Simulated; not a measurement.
# F12Yb4, PBE: a self-consistent calculation at fixed positions

Program: an electronic-structure code (development build), plane waves with its own PAW datasets. The cell is a known structure type with other elements put in, then strained and with its atoms displaced. It was generated, and needn't be a real material.

## Input

Lengths are in Å, energies in eV and positions fractional. Keys for the starting density, mixing and convergence are left out.

```yaml
crystal:
  lattice:
    - [6.31916, -0.161689, 0.020944]
    - [-0.171037, 6.816428, -0.029775]
    - [0.013838, -0.018598, 4.067584]
  atoms:
    - { symbol: F, position: [0.016566, 0.254637, 0.902801] }
    - { symbol: F, position: [0.489235, 0.749926, 0.440644] }
    - { symbol: F, position: [0.493794, 0.26964, 0.559074] }
    - { symbol: F, position: [0.995805, 0.754089, 0.071223] }
    - { symbol: Yb, position: [0.380452, 0.256034, 0.090805] }
    - { symbol: Yb, position: [0.126639, 0.754013, 0.551045] }
    - { symbol: Yb, position: [0.879285, 0.264726, 0.458972] }
    - { symbol: Yb, position: [0.64195, 0.760882, 0.908678] }
    - { symbol: F, position: [0.148125, 0.074102, 0.415332] }
    - { symbol: F, position: [0.329923, 0.940059, 0.887754] }
    - { symbol: F, position: [0.665449, 0.458458, 0.114822] }
    - { symbol: F, position: [0.806272, 0.568903, 0.59898] }
    - { symbol: F, position: [0.834003, 0.920266, 0.594834] }
    - { symbol: F, position: [0.675126, 0.055839, 0.085896] }
    - { symbol: F, position: [0.345233, 0.560774, 0.845271] }
    - { symbol: F, position: [0.150385, 0.426526, 0.378355] }
kpoints:
  mp_grid: { grid: [3, 3, 5], shift: [0.0, 0.5, 0.5] }
magnetization:
  spin_polarized: false
scf:
  occupations: { method: fermi_dirac }
  lower_state_search: "off"
hamiltonian:
  pseudopotentials: { kind: paw }
  xc: pbe
basis:
  ecutwfc: 420
```

## Result

- Free energy: -64901.7483 eV per cell, -4056.3593 eV per atom (its zero depends on the PAW datasets)
- Energy extrapolated to zero smearing: -64901.1097 eV per cell
- Valence electrons: 180
- k-points at the start of the run: 23
- Spin: not polarised

Electrons near each atom are the smooth valence density's integral over a sphere (radii in Å: F 0.96, Yb 1.40). The spheres may overlap, only waves up to 11 Å⁻¹ are summed, and the values aren't ionic charges.

| Atom | Electrons |
|---|---|
| F 1 | 6.79 |
| F 2 | 6.77 |
| F 3 | 6.79 |
| F 4 | 6.78 |
| Yb 5 | 22.09 |
| Yb 6 | 22.06 |
| Yb 7 | 22.23 |
| Yb 8 | 22.27 |
| F 9 | 6.79 |
| F 10 | 6.76 |
| F 11 | 6.77 |
| F 12 | 6.80 |
| F 13 | 6.81 |
| F 14 | 6.77 |
| F 15 | 6.76 |
| F 16 | 6.82 |

Long-wave Fourier components of the smooth valence density, as its integral over the cell times exp(-iG·r), in electrons:

| h k l | d, Å | Re | Im |
|---|---|---|---|
| 0 1 0 | 6.810 | -2.03 | 1.10 |
| 1 0 0 | 6.313 | 1.56 | 1.84 |
| 1 -1 0 | 4.751 | 5.50 | -0.85 |
| 1 1 0 | 4.517 | -2.88 | -0.84 |
| 0 0 1 | 4.067 | -7.06 | 3.59 |
| 0 1 -1 | 3.505 | 33.6 | -1.36 |
| 0 1 1 | 3.479 | -27.2 | 2.33 |
| 1 0 1 | 3.429 | -45.8 | 2.12 |
| 1 0 -1 | 3.409 | -36.1 | 2.43 |
| 0 2 0 | 3.405 | -60.3 | 9.38 |
| 2 0 0 | 3.156 | -1.00 | -0.99 |
| 1 -1 1 | 3.107 | 23.2 | 0.48 |
| 1 -1 -1 | 3.073 | 37.2 | -0.99 |
| 1 -2 0 | 3.062 | -1.62 | 0.71 |

This state isn't known to be the ground state.
